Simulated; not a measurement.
# Sc6PtRu2, PBE: a self-consistent calculation at fixed positions

Program: an electronic-structure code (development build), plane waves with its own PAW datasets. The cell is a known structure type with other elements put in, then strained and with its atoms displaced. It was generated, and needn't be a real material.

## Input

Lengths are in Å, energies in eV and positions fractional. Keys for the starting density, mixing and convergence are left out.

```yaml
crystal:
  lattice:
    - [3.652445, 6.243115, -0.002797]
    - [-3.632198, 6.231425, -0.030764]
    - [0.013907, -0.009635, 3.568374]
  atoms:
    - { symbol: Sc, position: [0.242874, 0.757547, 0.018872] }
    - { symbol: Sc, position: [0.7459, 0.014166, 0.997425] }
    - { symbol: Sc, position: [0.984208, 0.245982, 0.966849] }
    - { symbol: Sc, position: [0.623263, 0.389968, 0.493519] }
    - { symbol: Sc, position: [0.402521, 0.987447, 0.485092] }
    - { symbol: Sc, position: [0.993856, 0.607786, 0.503562] }
    - { symbol: Pt, position: [0.010535, 0.997171, 0.495436] }
    - { symbol: Ru, position: [0.322406, 0.336948, 0.99589] }
    - { symbol: Ru, position: [0.664107, 0.673619, 0.986371] }
kpoints:
  mp_grid: { grid: [3, 3, 5], shift: [0.5, 0.0, 0.5] }
magnetization:
  spin_polarized: false
scf:
  occupations: { method: fermi_dirac }
  lower_state_search: "off"
hamiltonian:
  pseudopotentials: { kind: paw }
  xc: pbe
basis:
  ecutwfc: 420
```

## Result

- Free energy: -37098.0127 eV per cell, -4122.0014 eV per atom (its zero depends on the PAW datasets)
- Energy extrapolated to zero smearing: -37097.8575 eV per cell
- Valence electrons: 116
- k-points at the start of the run: 23
- Spin: not polarised

Electrons near each atom are the smooth valence density's integral over a sphere (radii in Å: Sc 1.40, Pt 1.40, Ru 1.40). The spheres may overlap, only waves up to 11 Å⁻¹ are summed, and the values aren't ionic charges.

| Atom | Electrons |
|---|---|
| Sc 1 | 10.03 |
| Sc 2 | 9.94 |
| Sc 3 | 10.09 |
| Sc 4 | 9.70 |
| Sc 5 | 9.69 |
| Sc 6 | 9.67 |
| Pt 7 | 17.60 |
| Ru 8 | 15.10 |
| Ru 9 | 15.21 |

Long-wave Fourier components of the smooth valence density, as its integral over the cell times exp(-iG·r), in electrons:

| h k l | d, Å | Re | Im |
|---|---|---|---|
| 1 0 0 | 6.299 | 6.92 | 0.86 |
| 0 1 0 | 6.282 | 6.87 | 0.52 |
| 1 1 0 | 6.237 | 6.61 | -2.07 |
| 1 -1 0 | 3.642 | 15.4 | -1.27 |
| 2 1 0 | 3.616 | 20.7 | 2.28 |
| 1 2 0 | 3.606 | 19.9 | -3.88 |
| 0 0 1 | 3.568 | 9.79 | 0.85 |
| 2 0 0 | 3.150 | 2.46 | -1.97 |
| 0 2 0 | 3.141 | 3.27 | 1.31 |
| 2 2 0 | 3.119 | 5.76 | -2.99 |
| 0 1 -1 | 3.115 | -11.8 | 0.40 |
| 1 0 1 | 3.110 | -12.5 | 1.22 |
| 1 1 -1 | 3.104 | -11.6 | 2.84 |
| 1 0 -1 | 3.099 | -9.06 | -1.29 |

This state isn't known to be the ground state.
